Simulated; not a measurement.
# F6Rb2KCr, a composed functional: a self-consistent calculation at fixed positions

Program: an electronic-structure code (development build), plane waves with its own PAW datasets. The cell is a slab in vacuum. It was generated, and needn't be a real material.

## Input

Lengths are in Å, energies in eV and positions fractional. Keys for the starting density, mixing and convergence are left out.

```yaml
crystal:
  lattice:
    - [6.223098, 0.0, 0.0]
    - [-0.008446, 6.236693, 0.0]
    - [0.0, 0.0, 19.54480631]
  atoms:
    - { symbol: F, position: [0.094374, 0.118981, 0.43489815] }
    - { symbol: F, position: [0.815881, 0.410709, 0.55715446] }
    - { symbol: F, position: [0.605497, 0.623922, 0.46757191] }
    - { symbol: F, position: [0.379668, 0.828568, 0.56178942] }
    - { symbol: F, position: [0.820739, 0.823577, 0.56288156] }
    - { symbol: F, position: [0.408298, 0.381067, 0.56510186] }
    - { symbol: Rb, position: [0.591221, 0.09438, 0.4430236] }
    - { symbol: Rb, position: [0.096291, 0.63102, 0.44587254] }
    - { symbol: K, position: [0.127278, 0.109525, 0.55918922] }
    - { symbol: Cr, position: [0.581699, 0.617083, 0.56486603] }
kpoints:
  mp_grid: { grid: [3, 3, 1], shift: [0.5, 0.0, 0.0] }
magnetization:
  spin_polarized: false
scf:
  occupations: { method: cold, width: 0.0889 }
  lower_state_search: "off"
hamiltonian:
  pseudopotentials: { kind: paw }
  xc: { exchange: slater, correlation: pbe }
efield:
  axis: 3
  dipole_correction: true
  amplitude: 0.09
basis:
  ecutwfc: 420
```

## Result

- Free energy: -15741.8936 eV per cell, -1574.1894 eV per atom (its zero depends on the PAW datasets)
- Energy extrapolated to zero smearing: -15741.8685 eV per cell
- Valence electrons: 83
- k-points at the start of the run: 5
- Spin: not polarised

Electrons near each atom are the smooth valence density's integral over a sphere (radii in Å: F 0.96, Rb 1.40, K 1.40, Cr 1.40). The spheres may overlap, only waves up to 11 Å⁻¹ are summed, and the values aren't ionic charges.

| Atom | Electrons |
|---|---|
| F 1 | 6.61 |
| F 2 | 6.64 |
| F 3 | 6.64 |
| F 4 | 6.69 |
| F 5 | 6.64 |
| F 6 | 6.68 |
| Rb 7 | 7.41 |
| Rb 8 | 7.41 |
| K 9 | 7.92 |
| Cr 10 | 14.32 |

Long-wave Fourier components of the smooth valence density, as its integral over the cell times exp(-iG·r), in electrons:

| h k l | d, Å | Re | Im |
|---|---|---|---|
| 0 0 1 | 19.545 | -76.6 | 9.13 |
| 0 0 2 | 9.772 | 58.8 | -16.4 |
| 0 0 3 | 6.515 | -33.7 | 20.4 |
| 0 1 0 | 6.237 | -6.37 | 8.50 |
| 1 0 0 | 6.223 | -9.96 | 4.77 |
| 0 1 1 | 5.941 | 2.58 | -12.6 |
| 0 1 -1 | 5.941 | 9.70 | -3.49 |
| 1 0 1 | 5.930 | 6.84 | -10.0 |
| 1 0 -1 | 5.930 | 11.8 | 0.71 |
| 0 1 2 | 5.257 | 0.77 | 14.9 |
| 0 1 -2 | 5.257 | -11.7 | -1.24 |
| 1 0 2 | 5.249 | -3.11 | 13.7 |
| 1 0 -2 | 5.249 | -11.9 | -5.19 |
| 0 0 4 | 4.886 | 6.74 | -20.4 |

This state isn't known to be the ground state.
